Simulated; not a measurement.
# PbMn, PBE with spin-orbit coupling: a self-consistent calculation at fixed positions

Program: an electronic-structure code (development build), plane waves with its own PAW datasets. The cell is a known structure type with other elements put in, then strained and with its atoms displaced. It was generated, and needn't be a real material.

## Input

Lengths are in Å, energies in eV and positions fractional. Keys for the starting density, mixing and convergence are left out.

```yaml
crystal:
  lattice:
    - [3.344074, 0.037939, -0.048996]
    - [0.037939, 3.544761, 0.078166]
    - [-0.049369, 0.078761, 3.479244]
  atoms:
    - { symbol: Pb, position: [0.983096, 0.9972, 0.998344] }
    - { symbol: Mn, position: [0.48915, 0.494351, 0.521924], spin: 4.5, spin_axis: [0.99983, 0.01134, -0.01465] }
kpoints:
  mp_grid: { grid: [5, 5, 5], shift: [0.0, 0.0, 0.5] }
magnetization:
  noncollinear: true
  spin_orbit: true
scf:
  occupations: { method: fermi_dirac }
hamiltonian:
  pseudopotentials: { kind: paw_fr }
  xc: pbe
basis:
  ecutwfc: 420
```

## Result

- Free energy: -15842.9972 eV per cell, -7921.4986 eV per atom (its zero depends on the PAW datasets)
- Energy extrapolated to zero smearing: -15842.9638 eV per cell
- Valence electrons: 29
- k-points at the start of the run: 125
- Spin: spinor wavefunctions
- Total spin moment of the cell: about (3.7, 0.7, 0.5) μB

Electrons near each atom are the smooth valence density's integral over a sphere (radii in Å: Pb 1.40, Mn 1.40). The spheres may overlap, only waves up to 11 Å⁻¹ are summed, and the values aren't ionic charges. The spin moments are the program's own, under a smooth weight round each atom that overlaps its neighbours', so an atom can show some of a neighbour's spin and they needn't add up to the total.

| Atom | Electrons | Spin moment (x, y, z), μB |
|---|---|---|
| Pb 1 | 12.18 | -0.01, 0.00, 0.00 |
| Mn 2 | 14.05 | 3.34, 0.65, 0.45 |

Long-wave Fourier components of the smooth valence density, as its integral over the cell times exp(-iG·r), in electrons:

| h k l | d, Å | Re | Im |
|---|---|---|---|
| 0 1 0 | 3.541 | -2.58 | -0.25 |
| 0 0 1 | 3.475 | -2.52 | 1.64 |
| 1 0 0 | 3.342 | -2.68 | 0.14 |
| 0 1 1 | 2.538 | 15.4 | -0.78 |
| 1 1 0 | 2.459 | 14.8 | 1.66 |
| 1 0 -1 | 2.446 | 14.6 | 2.40 |
| 0 1 -1 | 2.426 | 14.6 | 1.59 |
| 1 -1 0 | 2.403 | 14.5 | 0.79 |
| 1 0 1 | 2.374 | 14.3 | 0.03 |
| 1 -1 -1 | 2.026 | -3.20 | -0.95 |
| 1 1 1 | 2.017 | -3.34 | 0.83 |
| 1 1 -1 | 1.998 | -3.13 | -1.32 |
| 1 -1 1 | 1.930 | -3.32 | 1.15 |
| 0 2 0 | 1.771 | 9.96 | 0.59 |

This state isn't known to be the ground state.
